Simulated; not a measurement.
# PbTiS3, Hartree-Fock: a self-consistent calculation at fixed positions

Program: an electronic-structure code (development build), plane waves with its own PAW datasets. The cell is a known structure type with other elements put in, at an estimated volume. It was generated, and needn't be a real material.

## Input

Lengths are in Å, energies in eV and positions fractional. Keys for the starting density, mixing and convergence are left out.

```yaml
crystal:
  lattice:
    - [4.53373361, 0.0, 0.0]
    - [0.0, 4.53373361, 0.0]
    - [0.0, 0.0, 4.62435331]
  atoms:
    - { symbol: Pb, position: [0.0, 0.0, 0.0], spin: 0.0 }
    - { symbol: Ti, position: [0.5, 0.5, 0.523], spin: 1.0 }
    - { symbol: S, position: [0.5, 0.5, 0.066], spin: 0.0 }
    - { symbol: S, position: [0.5, 0.0, 0.567], spin: 0.0 }
    - { symbol: S, position: [0.0, 0.5, 0.567], spin: 0.0 }
kpoints:
  mp_grid: { grid: [4, 4, 4], shift: [0, 0, 0] }
magnetization:
  spin_polarized: true
scf:
  occupations: { method: fermi_dirac, width: 0.0622 }
hamiltonian:
  pseudopotentials: { kind: paw }
  xc: hf
basis:
  ecutwfc: 420
```

## Result

- Free energy: -16912.3670 eV per cell, -3382.4734 eV per atom (its zero depends on the PAW datasets)
- Energy extrapolated to zero smearing: -16912.3670 eV per cell
- Valence electrons: 44
- k-points at the start of the run: 18
- Spin: collinear, with every site's spin moment under 0.01 μB

Electrons near each atom are the smooth valence density's integral over a sphere (radii in Å: Pb 1.40, Ti 1.40, S 1.32). The spheres may overlap, only waves up to 11 Å⁻¹ are summed, and the values aren't ionic charges.

| Atom | Electrons |
|---|---|
| Pb 1 | 11.65 |
| Ti 2 | 11.34 |
| S 3 | 5.71 |
| S 4 | 5.71 |
| S 5 | 5.71 |

Long-wave Fourier components of the smooth valence density, as its integral over the cell times exp(-iG·r), in electrons:

| h k l | d, Å | Re | Im |
|---|---|---|---|
| 0 0 1 | 4.624 | -2.83 | 3.05 |
| 0 1 0 | 4.534 | -3.25 | 0.00 |
| 1 0 0 | 4.534 | -3.25 | 0.00 |
| 0 1 1 | 3.237 | 12.4 | 0.25 |
| 0 1 -1 | 3.237 | 12.4 | -0.25 |
| 1 0 1 | 3.237 | 12.4 | 0.25 |
| 1 0 -1 | 3.237 | 12.4 | -0.25 |
| 1 1 0 | 3.206 | 12.1 | 0.00 |
| 1 -1 0 | 3.206 | 12.1 | 0.00 |
| 1 1 1 | 2.635 | 6.04 | -1.79 |
| 1 1 -1 | 2.635 | 6.04 | 1.79 |
| 1 -1 1 | 2.635 | 6.04 | -1.79 |
| 1 -1 -1 | 2.635 | 6.04 | 1.79 |
| 0 0 2 | 2.312 | 13.6 | -4.92 |

This state isn't known to be the ground state. A hybrid can settle in a wrong state on a partly filled d or f shell, so these values are doubtful.
